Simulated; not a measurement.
# Au4Dy2, a composed functional: a self-consistent calculation at fixed positions

Program: an electronic-structure code (development build), plane waves with its own PAW datasets. The cell is a known structure type with other elements put in, at an estimated volume. It was generated, and needn't be a real material.

## Input

Lengths are in Å, energies in eV and positions fractional. Keys for the starting density, mixing and convergence are left out.

```yaml
crystal:
  lattice:
    - [3.980692, 0.0, 0.0]
    - [0.0, 3.980692, 0.0]
    - [0.0, 0.0, 8.152994]
  atoms:
    - { symbol: Au, position: [0.0, 0.5, 0.33] }
    - { symbol: Au, position: [0.5, 0.0, 0.67] }
    - { symbol: Au, position: [0.0, 0.0, 0.0] }
    - { symbol: Au, position: [0.5, 0.5, 0.0] }
    - { symbol: Dy, position: [0.0, 0.5, 0.735], spin: 5.0 }
    - { symbol: Dy, position: [0.5, 0.0, 0.265], spin: 5.0 }
kpoints:
  mp_grid: { grid: [3, 3, 1], shift: [0, 0, 0] }
magnetization:
  spin_polarized: true
scf:
  occupations: { method: fermi_dirac }
hamiltonian:
  pseudopotentials: { kind: paw }
  xc:
    exchange: hjs_pbesol
    correlation: pbesol
    exx: { coeff: 0.248, omega: 0.255 }
basis:
  ecutwfc: 420
```

## Result

The hybrid ran on the mesh above. Its free energy and density were then corrected to a 5×5×3 mesh, by adding the change that a PBEsol run showed between the two meshes.

- Free energy: -73238.7705 eV per cell, -12206.4617 eV per atom (its zero depends on the PAW datasets)
- Valence electrons: 116
- Spin: collinear
- Total spin moment of the cell: about 12.3 μB

Electrons near each atom are the smooth valence density's integral over a sphere (radii in Å: Au 1.40, Dy 1.40). The spheres may overlap, only waves up to 11 Å⁻¹ are summed, and the values aren't ionic charges. The spin moments are the program's own, from other spheres that don't overlap.

| Atom | Electrons | Spin moment, μB |
|---|---|---|
| Au 1 | 17.94 | 0.11 |
| Au 2 | 17.94 | 0.11 |
| Au 3 | 17.97 | 0.17 |
| Au 4 | 17.97 | 0.17 |
| Dy 5 | 17.75 | 5.19 |
| Dy 6 | 17.75 | 5.19 |

Long-wave Fourier components of the smooth valence density, as its integral over the cell times exp(-iG·r), in electrons:

| h k l | d, Å | Re | Im |
|---|---|---|---|
| 0 0 1 | 8.153 | 14.9 | 0.00 |
| 0 0 2 | 4.077 | -15.9 | 0.00 |
| 0 1 1 | 3.577 | 0.00 | -4.18 |
| 0 1 -1 | 3.577 | 0.00 | 4.18 |
| 1 0 1 | 3.577 | 0.00 | 4.19 |
| 1 0 -1 | 3.577 | 0.00 | -4.19 |
| 0 1 2 | 2.848 | 0.00 | -14.4 |
| 0 1 -2 | 2.848 | 0.00 | 14.4 |
| 1 0 2 | 2.848 | 0.00 | 14.4 |
| 1 0 -2 | 2.848 | 0.00 | -14.4 |
| 1 1 0 | 2.815 | -23.7 | 0.00 |
| 1 -1 0 | 2.815 | -23.7 | 0.00 |
| 0 0 3 | 2.718 | 48.8 | 0.00 |
| 1 1 1 | 2.661 | 32.9 | 0.00 |

This state isn't known to be the ground state. An open f shell has many self-consistent states, and a run often ends in a higher one.
